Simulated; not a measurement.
# Cu2Sb2Sr2, HSE06: a self-consistent calculation at fixed positions

Program: an electronic-structure code (development build), plane waves with its own PAW datasets. The cell is a known structure type with other elements put in, then strained and with its atoms displaced. It was generated, and needn't be a real material.

## Input

Lengths are in Å, energies in eV and positions fractional. Keys for the starting density, mixing and convergence are left out.

```yaml
crystal:
  lattice:
    - [2.353924, 3.92104, 0.029347]
    - [-2.237224, 3.853663, 0.015664]
    - [0.024517, 0.046561, 8.10251]
  atoms:
    - { symbol: Cu, position: [0.978643, 0.024101, 0.007898] }
    - { symbol: Cu, position: [0.964203, 0.994662, 0.486827] }
    - { symbol: Sb, position: [0.310442, 0.32701, 0.757403] }
    - { symbol: Sb, position: [0.66147, 0.696235, 0.245325] }
    - { symbol: Sr, position: [0.304884, 0.34198, 0.268644] }
    - { symbol: Sr, position: [0.661454, 0.632896, 0.738074] }
kpoints:
  mp_grid: { grid: [3, 3, 1], shift: [0, 0, 0] }
magnetization:
  spin_polarized: false
scf:
  occupations: { method: fermi_dirac }
hamiltonian:
  pseudopotentials: { kind: paw }
  xc: hse06
basis:
  ecutwfc: 420
```

## Result

The hybrid ran on the mesh above. Its free energy and density were then corrected to a 5×5×3 mesh, by adding the change that a PBE run showed between the two meshes.

- Free energy: -33314.7009 eV per cell, -5552.4501 eV per atom (its zero depends on the PAW datasets)
- Valence electrons: 88
- k-points at the start of the run: 5
- Spin: not polarised

Electrons near each atom are the smooth valence density's integral over a sphere (radii in Å: Cu 1.40, Sb 1.40, Sr 1.40). The spheres may overlap, only waves up to 11 Å⁻¹ are summed, and the values aren't ionic charges.

| Atom | Electrons |
|---|---|
| Cu 1 | 18.12 |
| Cu 2 | 18.18 |
| Sb 3 | 13.39 |
| Sb 4 | 13.41 |
| Sr 5 | 8.48 |
| Sr 6 | 8.45 |

Long-wave Fourier components of the smooth valence density, as the integral over the cell of the density times exp(-iG·r), in electrons:

| h k l | d, Å | Re | Im |
|---|---|---|---|
| 0 0 1 | 8.102 | -0.59 | -2.38 |
| 0 0 2 | 4.051 | -2.11 | 1.98 |
| 1 0 0 | 4.004 | 16.8 | 4.36 |
| 0 1 0 | 3.902 | 16.2 | -1.86 |
| 1 1 0 | 3.886 | 12.7 | 2.66 |
| 1 0 1 | 3.605 | 8.99 | -2.82 |
| 1 0 -1 | 3.574 | -8.17 | 0.17 |
| 1 1 1 | 3.519 | -5.07 | -4.70 |
| 0 1 1 | 3.516 | 9.89 | -6.87 |
| 0 1 -1 | 3.514 | -9.54 | 1.31 |
| 1 1 -1 | 3.488 | 6.18 | -3.76 |
| 1 0 2 | 2.863 | 41.6 | 6.91 |
| 1 0 -2 | 2.832 | 36.7 | 5.15 |
| 1 1 2 | 2.820 | 39.0 | 4.52 |

This state isn't known to be the ground state.
